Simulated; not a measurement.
# Th2Cl8, r2SCAN: a self-consistent calculation at fixed positions

Program: an electronic-structure code (development build), plane waves with its own PAW datasets. The cell is strained, with displaced atoms. It was generated, and needn't be a real material.

## Input

Lengths are in Å, energies in eV and positions fractional. Keys for the starting density, mixing and convergence are left out.

```yaml
crystal:
  lattice:
    - [-4.268872, 4.331931, 3.794341]
    - [4.289832, -4.25201, 3.727437]
    - [4.265666, 4.248804, -3.703654]
  atoms:
    - { symbol: Th, position: [0.159208, 0.868092, 0.266102] }
    - { symbol: Th, position: [0.878557, 0.118591, 0.763634] }
    - { symbol: Cl, position: [0.354502, 0.747409, 0.561205] }
    - { symbol: Cl, position: [0.771565, 0.764878, 0.446324] }
    - { symbol: Cl, position: [0.714197, 0.775641, 0.890312] }
    - { symbol: Cl, position: [0.802974, 0.359631, 0.057451] }
    - { symbol: Cl, position: [0.616, 0.191896, 0.453304] }
    - { symbol: Cl, position: [0.198679, 0.609298, 0.929219] }
    - { symbol: Cl, position: [0.283093, 0.204898, 0.114164] }
    - { symbol: Cl, position: [0.215165, 0.288621, 0.581225] }
kpoints:
  mp_grid: { grid: [3, 3, 3], shift: [0.5, 0.5, 0.0] }
magnetization:
  spin_polarized: false
scf:
  occupations: { method: gaussian, width: 0.2205 }
  lower_state_search: "off"
hamiltonian:
  pseudopotentials: { kind: paw }
  xc: r2scan
basis:
  ecutwfc: 500
```

## Result

- Free energy: -35180.8263 eV per cell, -3518.0826 eV per atom (its zero depends on the PAW datasets)
- Energy extrapolated to zero smearing: -35180.8263 eV per cell
- Valence electrons: 80
- k-points at the start of the run: 14
- Spin: not polarised

Electrons near each atom are the smooth valence density's integral over a sphere (radii in Å: Th 1.40, Cl 1.28). The spheres may overlap, only waves up to 11 Å⁻¹ are summed, and the values aren't ionic charges.

| Atom | Electrons |
|---|---|
| Th 1 | 8.35 |
| Th 2 | 8.49 |
| Cl 3 | 6.26 |
| Cl 4 | 6.32 |
| Cl 5 | 6.26 |
| Cl 6 | 6.29 |
| Cl 7 | 6.30 |
| Cl 8 | 6.28 |
| Cl 9 | 6.26 |
| Cl 10 | 6.23 |

Long-wave Fourier components of the smooth valence density, as its integral over the cell times exp(-iG·r), in electrons:

| h k l | d, Å | Re | Im |
|---|---|---|---|
| 1 -1 0 | 6.061 | -0.08 | 4.28 |
| 0 0 1 | 6.056 | -2.13 | 1.88 |
| 1 0 0 | 5.716 | 5.70 | -1.90 |
| 0 1 0 | 5.664 | 7.01 | 0.30 |
| 1 0 -1 | 5.633 | 15.1 | -0.33 |
| 0 1 -1 | 5.597 | -8.56 | -0.35 |
| 1 -1 1 | 4.290 | -21.7 | 1.45 |
| 1 -1 -1 | 4.278 | 17.9 | -3.18 |
| 1 1 -1 | 3.760 | 1.73 | -2.94 |
| 1 0 1 | 3.445 | 0.93 | 2.19 |
| 2 -1 0 | 3.440 | -0.33 | 3.33 |
| 0 1 1 | 3.431 | -5.09 | -3.15 |
| 2 -1 -1 | 3.419 | -3.00 | -4.02 |
| 1 -2 0 | 3.406 | 6.25 | -2.36 |

This state isn't known to be the ground state.
